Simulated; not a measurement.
# Mo4S8Cr, LDA: a self-consistent calculation at fixed positions

Program: an electronic-structure code (development build), plane waves with its own PAW datasets. The cell is a known structure type with other elements put in, then strained and with its atoms displaced. It was generated, and needn't be a real material.

## Input

Lengths are in Å, energies in eV and positions fractional. Keys for the starting density, mixing and convergence are left out.

```yaml
crystal:
  lattice:
    - [6.709499, 0.033387, 0.11972]
    - [3.345768, 5.97006, 0.121348]
    - [3.424556, 2.044648, 5.880754]
  atoms:
    - { symbol: Mo, position: [0.404162, 0.397522, 0.395761] }
    - { symbol: S, position: [0.63963, 0.633388, 0.632076] }
    - { symbol: S, position: [0.633191, 0.644679, 0.098864] }
    - { symbol: S, position: [0.091614, 0.635318, 0.637405] }
    - { symbol: S, position: [0.644434, 0.101096, 0.644347] }
    - { symbol: Cr, position: [0.988731, 0.99825, 0.004005] }
    - { symbol: S, position: [0.138832, 0.13793, 0.607591] }
    - { symbol: S, position: [0.613171, 0.132466, 0.14849] }
    - { symbol: S, position: [0.15292, 0.602897, 0.142246] }
    - { symbol: S, position: [0.138892, 0.130927, 0.137543] }
    - { symbol: Mo, position: [0.403249, 0.396831, 0.810081] }
    - { symbol: Mo, position: [0.804882, 0.397725, 0.39911] }
    - { symbol: Mo, position: [0.400297, 0.825583, 0.399444] }
kpoints:
  mp_grid: { grid: [3, 3, 3], shift: [0.0, 0.0, 0.0] }
magnetization:
  spin_polarized: false
scf:
  occupations: { method: fermi_dirac }
  lower_state_search: "off"
hamiltonian:
  pseudopotentials: { kind: paw }
  xc: lda
basis:
  ecutwfc: 420
```

## Result

- Free energy: -29659.2807 eV per cell, -2281.4831 eV per atom (its zero depends on the PAW datasets)
- Energy extrapolated to zero smearing: -29659.0906 eV per cell
- Valence electrons: 118
- k-points at the start of the run: 14
- Spin: not polarised

Electrons near each atom are the smooth valence density's integral over a sphere (radii in Å: Mo 1.40, S 1.32, Cr 1.40). The spheres may overlap, only waves up to 11 Å⁻¹ are summed, and the values aren't ionic charges.

| Atom | Electrons |
|---|---|
| Mo 1 | 12.93 |
| S 2 | 5.59 |
| S 3 | 5.49 |
| S 4 | 5.43 |
| S 5 | 5.60 |
| Cr 6 | 13.74 |
| S 7 | 5.41 |
| S 8 | 5.55 |
| S 9 | 5.42 |
| S 10 | 5.37 |
| Mo 11 | 12.87 |
| Mo 12 | 12.95 |
| Mo 13 | 12.85 |

Long-wave Fourier components of the smooth valence density, as its integral over the cell times exp(-iG·r), in electrons:

| h k l | d, Å | Re | Im |
|---|---|---|---|
| 0 0 1 | 5.797 | -11.8 | -10.4 |
| 1 1 1 | 5.606 | -9.58 | 11.2 |
| 0 1 0 | 5.602 | -9.96 | -10.1 |
| 1 0 0 | 5.503 | -12.2 | -7.80 |
| 0 1 1 | 4.953 | 19.7 | -0.33 |
| 1 0 1 | 4.886 | 19.8 | 0.51 |
| 1 1 0 | 4.778 | 20.0 | 0.55 |
| 1 1 2 | 3.550 | 12.7 | -1.94 |
| 0 1 -1 | 3.482 | 12.8 | 1.35 |
| 1 0 -1 | 3.458 | 13.5 | -0.27 |
| 1 2 1 | 3.420 | 12.1 | 2.56 |
| 1 -1 0 | 3.411 | 12.8 | -0.45 |
| 2 1 1 | 3.354 | 13.0 | -1.70 |
| 0 1 2 | 3.027 | 16.6 | -9.80 |

This state isn't known to be the ground state.
